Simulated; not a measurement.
# Pb3GaBr3, a composed functional: a self-consistent calculation at fixed positions

Program: an electronic-structure code (development build), plane waves with its own PAW datasets. The cell is a known structure type with other elements put in, then strained and with its atoms displaced. It was generated, and needn't be a real material.

## Input

Lengths are in Å, energies in eV and positions fractional. Keys for the starting density, mixing and convergence are left out.

```yaml
crystal:
  lattice:
    - [6.075328, -0.006267, 0.002304]
    - [-0.006267, 6.049841, 0.013907]
    - [0.002304, 0.013907, 6.061447]
  atoms:
    - { symbol: Pb, position: [0.507732, 0.49151, 0.989318] }
    - { symbol: Pb, position: [0.010566, 0.525772, 0.46833] }
    - { symbol: Pb, position: [0.559376, 0.006402, 0.525562] }
    - { symbol: Ga, position: [0.47683, 0.531345, 0.503483] }
    - { symbol: Br, position: [0.48329, 0.989514, 0.988052] }
    - { symbol: Br, position: [0.001133, 0.475329, 0.999245] }
    - { symbol: Br, position: [0.990936, 0.969613, 0.490182] }
kpoints:
  mp_grid: { grid: [3, 3, 3], shift: [0.0, 0.0, 0.0] }
magnetization:
  spin_polarized: false
scf:
  occupations: { method: methfessel_paxton, width: 0.2725 }
  lower_state_search: "off"
hamiltonian:
  pseudopotentials: { kind: paw }
  xc: { exchange: r2scan, correlation: pbesol }
basis:
  ecutwfc: 500
```

## Result

- Free energy: -48001.9856 eV per cell, -6857.4265 eV per atom (its zero depends on the PAW datasets)
- Energy extrapolated to zero smearing: -48001.9894 eV per cell
- Valence electrons: 76
- k-points at the start of the run: 14
- Spin: not polarised

Electrons near each atom are the smooth valence density's integral over a sphere (radii in Å: Pb 1.40, Ga 1.40, Br 1.40). The spheres may overlap, only waves up to 11 Å⁻¹ are summed, and the values aren't ionic charges.

| Atom | Electrons |
|---|---|
| Pb 1 | 11.89 |
| Pb 2 | 11.94 |
| Pb 3 | 11.95 |
| Ga 4 | 11.85 |
| Br 5 | 6.13 |
| Br 6 | 6.14 |
| Br 7 | 6.19 |

Long-wave Fourier components of the smooth valence density, as its integral over the cell times exp(-iG·r), in electrons:

| h k l | d, Å | Re | Im |
|---|---|---|---|
| 1 0 0 | 6.075 | -16.8 | 2.01 |
| 0 0 1 | 6.061 | -17.4 | 0.69 |
| 0 1 0 | 6.050 | -17.4 | 3.63 |
| 1 0 1 | 4.293 | -4.84 | -6.60 |
| 0 1 1 | 4.292 | -3.45 | -2.38 |
| 1 -1 0 | 4.291 | -3.74 | 4.80 |
| 1 0 -1 | 4.289 | -3.57 | 3.23 |
| 1 1 0 | 4.282 | -2.62 | 5.33 |
| 0 1 -1 | 4.272 | -4.20 | -7.71 |
| 1 -1 -1 | 3.507 | 5.43 | -5.87 |
| 1 1 1 | 3.504 | 3.92 | -6.14 |
| 1 -1 1 | 3.498 | 4.18 | -4.57 |
| 1 1 -1 | 3.491 | 4.03 | -7.48 |
| 2 0 0 | 3.038 | 38.2 | -3.30 |

This state isn't known to be the ground state.
